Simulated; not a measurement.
# PbAuYLa3Te3, a composed functional: a self-consistent calculation at fixed positions

Program: an electronic-structure code (development build), plane waves with its own PAW datasets. The cell is a stack of two films. It was generated, and needn't be a real material.

## Input

Lengths are in Å, energies in eV and positions fractional. Keys for the starting density, mixing and convergence are left out.

```yaml
crystal:
  lattice:
    - [4.681316, -0.126578, -0.044797]
    - [2.450278, -4.012406, -0.162231]
    - [-0.146968, 0.529725, 14.727942]
  atoms:
    - { symbol: Pb, position: [0.824925, 0.247064, 0.064188] }
    - { symbol: Au, position: [0.161384, 0.58306, 0.132764] }
    - { symbol: "Y", position: [0.517812, 0.930587, 0.207249] }
    - { symbol: La, position: [0.425791, 0.842549, 0.452737] }
    - { symbol: La, position: [0.756374, 0.145855, 0.678864] }
    - { symbol: La, position: [0.100417, 0.503973, 0.912909] }
    - { symbol: Te, position: [0.762165, 0.177624, 0.338651] }
    - { symbol: Te, position: [0.096845, 0.502015, 0.567725] }
    - { symbol: Te, position: [0.419591, 0.836867, 0.795831] }
kpoints:
  mp_grid: { grid: [5, 5, 2], shift: [0.5, 0.0, 0.0] }
magnetization:
  spin_polarized: false
scf:
  occupations: { method: fermi_dirac }
  lower_state_search: "off"
hamiltonian:
  pseudopotentials: { kind: paw }
  xc: { exchange: r2scan, correlation: pbesol }
basis:
  ecutwfc: 500
```

## Result

- Free energy: -68828.4657 eV per cell, -7647.6073 eV per atom (its zero depends on the PAW datasets)
- Energy extrapolated to zero smearing: -68828.3710 eV per cell
- Valence electrons: 125
- k-points at the start of the run: 26
- Spin: not polarised

Electrons near each atom are the smooth valence density's integral over a sphere (radii in Å: Pb 1.40, Au 1.40, Y 1.40, La 1.40, Te 1.40). The spheres may overlap, only waves up to 11 Å⁻¹ are summed, and the values aren't ionic charges.

| Atom | Electrons |
|---|---|
| Pb 1 | 12.20 |
| Au 2 | 18.06 |
| Y 3 | 8.95 |
| La 4 | 8.26 |
| La 5 | 8.27 |
| La 6 | 8.18 |
| Te 7 | 14.36 |
| Te 8 | 14.40 |
| Te 9 | 14.35 |

Long-wave Fourier components of the smooth valence density, as its integral over the cell times exp(-iG·r), in electrons:

| h k l | d, Å | Re | Im |
|---|---|---|---|
| 0 0 1 | 14.698 | 4.22 | -9.37 |
| 0 0 2 | 7.349 | -4.18 | -15.3 |
| 0 0 3 | 4.899 | -13.3 | -11.5 |
| 1 1 0 | 4.119 | 2.07 | 8.70 |
| 1 1 -1 | 4.020 | -9.05 | 8.76 |
| 0 1 0 | 3.937 | -5.53 | 0.38 |
| 1 0 0 | 3.929 | 5.12 | -3.67 |
| 1 1 1 | 3.914 | 15.6 | -7.63 |
| 0 1 -1 | 3.872 | 2.17 | 3.23 |
| 1 0 1 | 3.816 | 12.6 | -7.76 |
| 1 0 -1 | 3.776 | -4.72 | -1.30 |
| 0 1 1 | 3.738 | -14.5 | 1.64 |
| 0 0 4 | 3.675 | -16.7 | -15.9 |
| 1 1 -2 | 3.675 | -23.8 | -1.65 |

This state isn't known to be the ground state.
